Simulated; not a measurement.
# Cs2YCl6Na, PBE: a self-consistent calculation at fixed positions

Program: an electronic-structure code (development build), plane waves with its own PAW datasets. The cell is strained, with displaced atoms. It was generated, and needn't be a real material.

## Input

Lengths are in Å, energies in eV and positions fractional. Keys for the starting density, mixing and convergence are left out.

```yaml
crystal:
  lattice:
    - [-0.004731, 5.310211, 5.323669]
    - [5.300385, -0.017511, 5.336449]
    - [5.31012, 5.332725, -0.027246]
  atoms:
    - { symbol: Cs, position: [0.254833, 0.247088, 0.259062] }
    - { symbol: Cs, position: [0.74367, 0.754898, 0.744822] }
    - { symbol: "Y", position: [0.972911, 0.990038, 0.016915] }
    - { symbol: Cl, position: [0.778876, 0.233185, 0.23275] }
    - { symbol: Cl, position: [0.237946, 0.742975, 0.239101] }
    - { symbol: Cl, position: [0.251115, 0.748879, 0.758452] }
    - { symbol: Cl, position: [0.766556, 0.262818, 0.728944] }
    - { symbol: Cl, position: [0.248724, 0.241841, 0.764243] }
    - { symbol: Cl, position: [0.733064, 0.781662, 0.226374] }
    - { symbol: Na, position: [0.522568, 0.472212, 0.510212] }
kpoints:
  mp_grid: { grid: [3, 3, 3], shift: [0.5, 0.5, 0.0] }
magnetization:
  spin_polarized: false
scf:
  occupations: { method: fermi_dirac }
  lower_state_search: "off"
hamiltonian:
  pseudopotentials: { kind: paw }
  xc: pbe
basis:
  ecutwfc: 420
```

## Result

- Free energy: -23174.6679 eV per cell, -2317.4668 eV per atom (its zero depends on the PAW datasets)
- Energy extrapolated to zero smearing: -23174.6679 eV per cell
- Valence electrons: 80
- k-points at the start of the run: 14
- Spin: not polarised

Electrons near each atom are the smooth valence density's integral over a sphere (radii in Å: Cs 1.40, Y 1.40, Cl 1.28, Na 1.40). The spheres may overlap, only waves up to 11 Å⁻¹ are summed, and the values aren't ionic charges.

| Atom | Electrons |
|---|---|
| Cs 1 | 6.68 |
| Cs 2 | 6.68 |
| Y 3 | 8.97 |
| Cl 4 | 6.29 |
| Cl 5 | 6.25 |
| Cl 6 | 6.24 |
| Cl 7 | 6.27 |
| Cl 8 | 6.23 |
| Cl 9 | 6.31 |
| Na 10 | 8.33 |

Long-wave Fourier components of the smooth valence density, as its integral over the cell times exp(-iG·r), in electrons:

| h k l | d, Å | Re | Im |
|---|---|---|---|
| 0 0 1 | 6.174 | 2.04 | -0.23 |
| 0 1 0 | 6.159 | 2.41 | -0.96 |
| 1 0 0 | 6.139 | 1.66 | 2.29 |
| 1 1 1 | 6.132 | 2.74 | 1.36 |
| 1 1 0 | 5.344 | 15.0 | 1.58 |
| 1 0 1 | 5.330 | 15.0 | -1.80 |
| 0 1 1 | 5.308 | 15.4 | 0.20 |
| 0 1 -1 | 3.788 | 13.3 | 5.21 |
| 1 0 -1 | 3.771 | 12.9 | 1.22 |
| 1 1 2 | 3.763 | 13.1 | -2.15 |
| 1 2 1 | 3.761 | 12.8 | 2.68 |
| 2 1 1 | 3.760 | 12.9 | -1.49 |
| 1 -1 0 | 3.759 | 12.6 | 1.05 |
| 1 1 -1 | 3.229 | -3.28 | 1.45 |

This state isn't known to be the ground state.
